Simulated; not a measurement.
# Fe2O2Cl2, a composed functional: a self-consistent calculation at fixed positions

Program: an electronic-structure code (development build), plane waves with its own PAW datasets. The cell is strained, with displaced atoms. It was generated, and needn't be a real material.

## Input

Lengths are in Å, energies in eV and positions fractional. Keys for the starting density, mixing and convergence are left out.

```yaml
crystal:
  lattice:
    - [3.792695, 0.002965, -0.001121]
    - [0.006286, 8.08477, 0.014041]
    - [-0.000986, 0.005828, 3.350955]
  atoms:
    - { symbol: Fe, position: [0.969415, 0.096123, 0.498629], spin: 4.0 }
    - { symbol: Fe, position: [0.498966, 0.909618, 0.002107], spin: 4.0 }
    - { symbol: O, position: [0.998044, 0.900917, 0.023337] }
    - { symbol: O, position: [0.49871, 0.071968, 0.481508] }
    - { symbol: Cl, position: [0.987692, 0.303548, 0.04087] }
    - { symbol: Cl, position: [0.466762, 0.697703, 0.51698] }
kpoints:
  mp_grid: { grid: [3, 1, 3], shift: [0, 0, 0] }
magnetization:
  spin_polarized: true
scf:
  occupations: { method: methfessel_paxton, width: 0.0223 }
hamiltonian:
  pseudopotentials: { kind: paw }
  xc:
    exchange: pbe
    correlation: pbe
    exx: { coeff: 0.423, omega: 0.175 }
basis:
  ecutwfc: 420
```

## Result

The hybrid ran on the mesh above. Its free energy and density were then corrected to a 5×3×5 mesh, by adding the change that a PBE run showed between the two meshes.

- Free energy: -12256.2390 eV per cell, -2042.7065 eV per atom (its zero depends on the PAW datasets)
- Valence electrons: 58
- k-points at the start of the run: 5
- Spin: collinear
- Total spin moment of the cell: about 11.1 μB

Electrons near each atom are the smooth valence density's integral over a sphere (radii in Å: Fe 1.40, O 0.95, Cl 1.28). The spheres may overlap, only waves up to 11 Å⁻¹ are summed, and the values aren't ionic charges. The spin moments are the program's own, from other spheres that don't overlap.

| Atom | Electrons | Spin moment, μB |
|---|---|---|
| Fe 1 | 15.61 | 3.91 |
| Fe 2 | 15.65 | 4.03 |
| O 3 | 5.78 | 0.41 |
| O 4 | 5.87 | 0.35 |
| Cl 5 | 6.30 | 0.19 |
| Cl 6 | 6.29 | 0.20 |

Long-wave Fourier components of the smooth valence density, as its integral over the cell times exp(-iG·r), in electrons:

| h k l | d, Å | Re | Im |
|---|---|---|---|
| 0 1 0 | 8.085 | 30.5 | 0.48 |
| 0 2 0 | 4.042 | 7.01 | 0.52 |
| 1 0 0 | 3.793 | -0.14 | 1.74 |
| 1 1 0 | 3.436 | 1.52 | -13.7 |
| 1 -1 0 | 3.432 | -3.25 | 17.6 |
| 0 0 1 | 3.351 | -0.17 | -2.15 |
| 0 1 1 | 3.099 | -1.30 | 9.14 |
| 0 1 -1 | 3.092 | 0.93 | 11.3 |
| 1 2 0 | 2.768 | -0.68 | -7.22 |
| 1 -2 0 | 2.764 | -3.44 | 9.28 |
| 0 3 0 | 2.695 | 0.69 | 0.10 |
| 0 2 1 | 2.584 | 0.36 | 28.7 |
| 0 2 -1 | 2.575 | -1.25 | 29.1 |
| 1 0 -1 | 2.512 | -6.89 | -0.15 |

This state isn't known to be the ground state.
